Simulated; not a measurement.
# S8B4Ba2, a composed functional: a self-consistent calculation at fixed positions

Program: an electronic-structure code (development build), plane waves with its own PAW datasets. The cell is a slab in vacuum. It was generated, and needn't be a real material.

## Input

Lengths are in Å, energies in eV and positions fractional. Keys for the starting density, mixing and convergence are left out.

```yaml
crystal:
  lattice:
    - [9.473191, 0.0, 0.0]
    - [-0.645337, 6.187643, 0.0]
    - [0.0, 0.0, 21.01193465]
  atoms:
    - { symbol: S, position: [0.249626, 0.616168, 0.58222326] }
    - { symbol: S, position: [0.142273, 0.454776, 0.46457592] }
    - { symbol: B, position: [0.412838, 0.051564, 0.4942155] }
    - { symbol: B, position: [0.891155, 0.790497, 0.50569333] }
    - { symbol: B, position: [0.984537, 0.501211, 0.404532] }
    - { symbol: B, position: [0.223201, 0.693755, 0.49802081] }
    - { symbol: S, position: [0.79562, 0.567062, 0.45974666] }
    - { symbol: S, position: [0.350645, 0.801521, 0.45128083] }
    - { symbol: Ba, position: [0.998286, 0.273591, 0.595468] }
    - { symbol: Ba, position: [0.595355, 0.502892, 0.57299746] }
    - { symbol: S, position: [0.069452, 0.884608, 0.50660842] }
    - { symbol: S, position: [0.3589, 0.07441, 0.57320089] }
    - { symbol: S, position: [0.511731, 0.245354, 0.45115496] }
    - { symbol: S, position: [0.759621, 0.954573, 0.52629149] }
kpoints:
  mp_grid: { grid: [2, 3, 1], shift: [0.5, 0.5, 0.0] }
magnetization:
  spin_polarized: false
scf:
  occupations: { method: cold, width: 0.01 }
  lower_state_search: "off"
hamiltonian:
  pseudopotentials: { kind: paw }
  xc: { exchange: { rpbe: 0.55, rpw86: 0.45 }, correlation: pbesol }
efield:
  axis: 3
  dipole_correction: true
  amplitude: -0.247
basis:
  ecutwfc: 420
```

## Result

- Free energy: -19922.7889 eV per cell, -1423.0564 eV per atom (its zero depends on the PAW datasets)
- Energy extrapolated to zero smearing: -19922.7889 eV per cell
- Valence electrons: 80
- k-points at the start of the run: 3
- Spin: not polarised

Electrons near each atom are the smooth valence density's integral over a sphere (radii in Å: S 1.32, B 1.15, Ba 1.40). The spheres may overlap, only waves up to 11 Å⁻¹ are summed, and the values aren't ionic charges.

| Atom | Electrons |
|---|---|
| S 1 | 5.40 |
| S 2 | 5.61 |
| B 3 | 3.59 |
| B 4 | 3.56 |
| B 5 | 2.23 |
| B 6 | 3.94 |
| S 7 | 5.41 |
| S 8 | 5.87 |
| Ba 9 | 7.33 |
| Ba 10 | 7.34 |
| S 11 | 5.70 |
| S 12 | 5.47 |
| S 13 | 5.50 |
| S 14 | 5.53 |

Long-wave Fourier components of the smooth valence density, as its integral over the cell times exp(-iG·r), in electrons:

| h k l | d, Å | Re | Im |
|---|---|---|---|
| 0 0 1 | 21.012 | -73.0 | 8.33 |
| 0 0 2 | 10.506 | 54.7 | -12.7 |
| 1 0 0 | 9.422 | 2.19 | -7.12 |
| 1 0 1 | 8.597 | -0.67 | 6.78 |
| 1 0 -1 | 8.597 | -2.63 | 5.79 |
| 1 0 2 | 7.014 | -0.74 | -4.76 |
| 1 0 -2 | 7.014 | 1.77 | -3.42 |
| 0 0 3 | 7.004 | -31.9 | 11.5 |
| 0 1 0 | 6.188 | -6.68 | 2.98 |
| 0 1 1 | 5.936 | 7.93 | -3.56 |
| 0 1 -1 | 5.936 | 2.29 | -4.21 |
| 1 0 3 | 5.621 | 0.63 | 1.83 |
| 1 0 -3 | 5.621 | -0.35 | 0.89 |
| 1 -1 0 | 5.437 | -6.25 | -4.47 |

This state isn't known to be the ground state.
